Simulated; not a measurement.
# ReNiO6Ca2, RPBE with spin-orbit coupling: a self-consistent calculation at fixed positions

Program: an electronic-structure code (development build), plane waves with its own PAW datasets. The cell is a known structure type with other elements put in, at an estimated volume. It was generated, and needn't be a real material.

## Input

Lengths are in Å, energies in eV and positions fractional. Keys for the starting density, mixing and convergence are left out.

```yaml
crystal:
  lattice:
    - [0.0, 5.343399, 0.0]
    - [5.343399, 0.0, 0.0]
    - [2.6717, 2.6717, -3.814876]
  atoms:
    - { symbol: Re, position: [0.5, 0.5, 0.0] }
    - { symbol: Ni, position: [0.0, 0.0, 0.0] }
    - { symbol: O, position: [0.2277, 0.2861, 0.0] }
    - { symbol: O, position: [0.2861, 0.7723, 0.0] }
    - { symbol: O, position: [0.7723, 0.7139, 0.0] }
    - { symbol: O, position: [0.7139, 0.2277, 0.0] }
    - { symbol: O, position: [0.2571, 0.2571, 0.4858] }
    - { symbol: O, position: [0.7429, 0.7429, 0.5142] }
    - { symbol: Ca, position: [0.75, 0.25, 0.5] }
    - { symbol: Ca, position: [0.25, 0.75, 0.5] }
kpoints:
  mp_grid: { grid: [4, 4, 5], shift: [0.0, 0.0, 0.5] }
magnetization:
  noncollinear: true
  spin_orbit: true
scf:
  occupations: { method: fermi_dirac, width: 0.0943 }
hamiltonian:
  pseudopotentials: { kind: paw_fr }
  xc: rpbe
basis:
  ecutwfc: 420
```

## Result

- Free energy: -23813.7677 eV per cell, -2381.3768 eV per atom (its zero depends on the PAW datasets)
- Energy extrapolated to zero smearing: -23813.6674 eV per cell
- Valence electrons: 89
- k-points at the start of the run: 42
- Spin: spinor wavefunctions, with every site's spin moment under 0.01 μB

Electrons near each atom are the smooth valence density's integral over a sphere (radii in Å: Re 1.40, Ni 1.38, O 0.95, Ca 1.40). The spheres may overlap, only waves up to 11 Å⁻¹ are summed, and the values aren't ionic charges.

| Atom | Electrons |
|---|---|
| Re 1 | 15.55 |
| Ni 2 | 18.42 |
| O 3 | 5.83 |
| O 4 | 5.83 |
| O 5 | 5.83 |
| O 6 | 5.83 |
| O 7 | 5.81 |
| O 8 | 5.81 |
| Ca 9 | 8.41 |
| Ca 10 | 8.41 |

Long-wave Fourier components of the smooth valence density, as its integral over the cell times exp(-iG·r), in electrons:

| h k l | d, Å | Re | Im |
|---|---|---|---|
| 0 1 0 | 4.377 | 3.32 | 0.00 |
| 0 1 1 | 4.377 | 3.32 | 0.00 |
| 1 0 0 | 4.377 | 3.32 | 0.00 |
| 1 0 1 | 4.377 | 3.32 | 0.00 |
| 0 0 1 | 3.815 | 21.6 | 0.00 |
| 1 1 1 | 3.778 | 20.8 | 0.00 |
| 1 -1 0 | 3.778 | 20.8 | 0.00 |
| 1 1 2 | 2.684 | 21.2 | 0.00 |
| 1 -1 1 | 2.684 | 21.2 | 0.00 |
| 1 -1 -1 | 2.684 | 21.2 | 0.00 |
| 1 1 0 | 2.684 | 21.2 | 0.00 |
| 0 2 1 | 2.672 | 22.8 | 0.00 |
| 2 0 1 | 2.672 | 22.8 | 0.00 |
| 0 1 2 | 2.296 | 6.25 | 0.00 |

This state isn't known to be the ground state.
